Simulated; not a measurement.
# YPt2Ge2, a composed functional: a self-consistent calculation at fixed positions

Program: an electronic-structure code (development build), plane waves with its own PAW datasets. The cell is a known structure type with other elements put in, at an estimated volume. It was generated, and needn't be a real material.

## Input

Lengths are in Å, energies in eV and positions fractional. Keys for the starting density, mixing and convergence are left out.

```yaml
crystal:
  lattice:
    - [0.0, 4.225446, 0.0]
    - [4.225446, 0.0, 0.0]
    - [2.112723, 2.112723, -5.040829]
  atoms:
    - { symbol: "Y", position: [0.0, 0.0, 0.0] }
    - { symbol: Pt, position: [0.75, 0.25, 0.5] }
    - { symbol: Pt, position: [0.25, 0.75, 0.5] }
    - { symbol: Ge, position: [0.375, 0.375, 0.25] }
    - { symbol: Ge, position: [0.625, 0.625, 0.75] }
kpoints:
  mp_grid: { grid: [3, 3, 2], shift: [0, 0, 0] }
magnetization:
  spin_polarized: false
scf:
  occupations: { method: fermi_dirac, width: 0.034 }
hamiltonian:
  pseudopotentials: { kind: paw }
  xc:
    exchange: pbe
    correlation: pbe
    exx: { coeff: 0.326, omega: 0.313 }
basis:
  ecutwfc: 420
```

## Result

The hybrid ran on the mesh above. Its free energy and density were then corrected to a 5×5×4 mesh, by adding the change that a PBE run showed between the two meshes.

- Free energy: -37500.4956 eV per cell, -7500.0991 eV per atom (its zero depends on the PAW datasets)
- Valence electrons: 75
- k-points at the start of the run: 8
- Spin: not polarised

Electrons near each atom are the smooth valence density's integral over a sphere (radii in Å: Y 1.40, Pt 1.40, Ge 1.40). The spheres may overlap, only waves up to 11 Å⁻¹ are summed, and the values aren't ionic charges.

| Atom | Electrons |
|---|---|
| Y 1 | 8.76 |
| Pt 2 | 17.37 |
| Pt 3 | 17.37 |
| Ge 4 | 13.43 |
| Ge 5 | 13.43 |

Long-wave Fourier components of the smooth valence density, as the integral over the cell of the density times exp(-iG·r), in electrons:

| h k l | d, Å | Re | Im |
|---|---|---|---|
| 0 0 1 | 5.041 | -21.8 | 0.00 |
| 0 1 0 | 3.897 | -8.84 | 0.00 |
| 0 1 1 | 3.897 | -8.84 | 0.00 |
| 1 0 0 | 3.897 | -8.84 | 0.00 |
| 1 0 1 | 3.897 | -8.84 | 0.00 |
| 1 1 1 | 2.988 | 2.61 | 0.00 |
| 1 -1 0 | 2.988 | 2.59 | 0.00 |
| 0 1 2 | 2.630 | 17.0 | 0.00 |
| 0 1 -1 | 2.630 | 16.9 | 0.00 |
| 1 0 2 | 2.630 | 17.0 | 0.00 |
| 1 0 -1 | 2.630 | 16.9 | 0.00 |
| 1 1 0 | 2.570 | 22.8 | 0.00 |
| 1 1 2 | 2.570 | 22.8 | 0.00 |
| 1 -1 1 | 2.570 | 22.7 | 0.00 |

This state isn't known to be the ground state.
